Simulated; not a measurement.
# Li16F15N, r2SCAN: a self-consistent calculation at fixed positions

Program: an electronic-structure code (development build), plane waves with its own PAW datasets. The cell is a crystal's, with a point defect. It was generated, and needn't be a real material.

## Input

Lengths are in Å, energies in eV and positions fractional. Keys for the starting density, mixing and convergence are left out.

```yaml
crystal:
  lattice:
    - [-4.07428057, 4.07428057, 4.07428057]
    - [4.07428057, -4.07428057, 4.07428057]
    - [4.07428057, 4.07428057, -4.07428057]
  atoms:
    - { symbol: Li, position: [0.0, 0.0, 0.0] }
    - { symbol: Li, position: [0.0, 0.25, 0.75] }
    - { symbol: Li, position: [0.0, 0.5, 0.5] }
    - { symbol: Li, position: [0.0, 0.75, 0.25] }
    - { symbol: Li, position: [0.25, 0.0, 0.75] }
    - { symbol: Li, position: [0.25, 0.25, 0.5] }
    - { symbol: Li, position: [0.25, 0.5, 0.25] }
    - { symbol: Li, position: [0.25, 0.75, 0.0] }
    - { symbol: Li, position: [0.5, 0.0, 0.5] }
    - { symbol: Li, position: [0.5, 0.25, 0.25] }
    - { symbol: Li, position: [0.5, 0.5, 0.0] }
    - { symbol: Li, position: [0.5, 0.75, 0.75] }
    - { symbol: Li, position: [0.75, 0.0, 0.25] }
    - { symbol: Li, position: [0.75, 0.25, 0.0] }
    - { symbol: Li, position: [0.75, 0.5, 0.75] }
    - { symbol: Li, position: [0.75, 0.75, 0.5] }
    - { symbol: F, position: [0.5, 0.5, 0.5] }
    - { symbol: F, position: [0.5, 0.75, 0.25] }
    - { symbol: F, position: [0.5, 0.0, 0.0] }
    - { symbol: F, position: [0.5, 0.25, 0.75] }
    - { symbol: F, position: [0.75, 0.5, 0.25] }
    - { symbol: F, position: [0.75, 0.75, 0.0] }
    - { symbol: F, position: [0.75, 0.0, 0.75] }
    - { symbol: F, position: [0.75, 0.25, 0.5] }
    - { symbol: F, position: [0.0, 0.5, 0.0] }
    - { symbol: F, position: [0.0, 0.75, 0.75] }
    - { symbol: F, position: [0.0, 0.0, 0.5] }
    - { symbol: F, position: [0.0, 0.25, 0.25] }
    - { symbol: F, position: [0.25, 0.5, 0.75] }
    - { symbol: F, position: [0.25, 0.75, 0.5] }
    - { symbol: F, position: [0.25, 0.0, 0.25] }
    - { symbol: "N", position: [0.25, 0.25, 0.0], spin: 1.0 }
kpoints:
  mp_grid: { grid: [3, 3, 3], shift: [0.5, 0.5, 0.5] }
magnetization:
  spin_polarized: true
scf:
  occupations: { method: fermi_dirac, width: 0.0146 }
hamiltonian:
  pseudopotentials: { kind: paw }
  xc: r2scan
basis:
  ecutwfc: 500
total_charge: -1
```

## Result

- Free energy: -15856.8085 eV per cell, -495.5253 eV per atom (its zero depends on the PAW datasets)
- Energy extrapolated to zero smearing: -15856.8085 eV per cell
- Valence electrons: 159
- k-points at the start of the run: 14 (the crystal's symmetry wasn't imposed)
- Spin: collinear
- Total spin moment of the cell: about 1.0 μB

Electrons near each atom are the smooth valence density's integral over a sphere (radii in Å: Li 1.40, F 0.96, N 1.02). The spheres may overlap, only waves up to 11 Å⁻¹ are summed, and the values aren't ionic charges. The spin moments are the program's own, from other spheres that don't overlap.

| Atom | Electrons | Spin moment, μB |
|---|---|---|
| Li 1 | 3.51 | 0.03 |
| Li 2 | 3.61 | 0.00 |
| Li 3 | 3.47 | 0.00 |
| Li 4 | 3.47 | 0.00 |
| Li 5 | 3.61 | 0.00 |
| Li 6 | 3.45 | 0.00 |
| Li 7 | 3.61 | 0.00 |
| Li 8 | 3.45 | 0.00 |
| Li 9 | 3.47 | 0.00 |
| Li 10 | 3.61 | 0.00 |
| Li 11 | 3.51 | 0.03 |
| Li 12 | 3.47 | 0.00 |
| Li 13 | 3.47 | 0.00 |
| Li 14 | 3.45 | 0.00 |
| Li 15 | 3.47 | 0.00 |
| Li 16 | 3.45 | 0.00 |
| F 17 | 6.78 | 0.00 |
| F 18 | 6.78 | 0.01 |
| F 19 | 6.78 | 0.00 |
| F 20 | 6.78 | 0.01 |
| F 21 | 6.78 | 0.01 |
| F 22 | 6.78 | 0.00 |
| F 23 | 6.78 | 0.01 |
| F 24 | 6.78 | 0.00 |
| F 25 | 6.78 | 0.00 |
| F 26 | 6.78 | 0.01 |
| F 27 | 6.78 | 0.00 |
| F 28 | 6.78 | 0.01 |
| F 29 | 6.78 | 0.01 |
| F 30 | 6.78 | 0.00 |
| F 31 | 6.78 | 0.01 |
| N 32 | 4.76 | 0.64 |

Long-wave Fourier components of the smooth valence density, as its integral over the cell times exp(-iG·r), in electrons:

| h k l | d, Å | Re | Im |
|---|---|---|---|
| 0 0 1 | 5.762 | -1.71 | 0.00 |
| 0 1 0 | 5.762 | 0.00 | 1.65 |
| 0 1 -1 | 5.762 | 0.00 | 1.65 |
| 1 0 0 | 5.762 | 0.00 | 1.65 |
| 1 0 -1 | 5.762 | 0.00 | 1.65 |
| 1 -1 0 | 5.762 | -1.71 | 0.00 |
| 1 1 -1 | 4.074 | 1.59 | 0.00 |
| 1 -1 1 | 4.074 | -1.88 | 0.00 |
| 1 -1 -1 | 4.074 | -1.88 | 0.00 |
| 0 1 1 | 3.327 | 0.00 | 1.92 |
| 0 1 -2 | 3.327 | 0.00 | 1.92 |
| 1 0 1 | 3.327 | 0.00 | 1.92 |
| 1 0 -2 | 3.327 | 0.00 | 1.92 |
| 1 -2 0 | 3.327 | 0.00 | -1.92 |

This state isn't known to be the ground state.
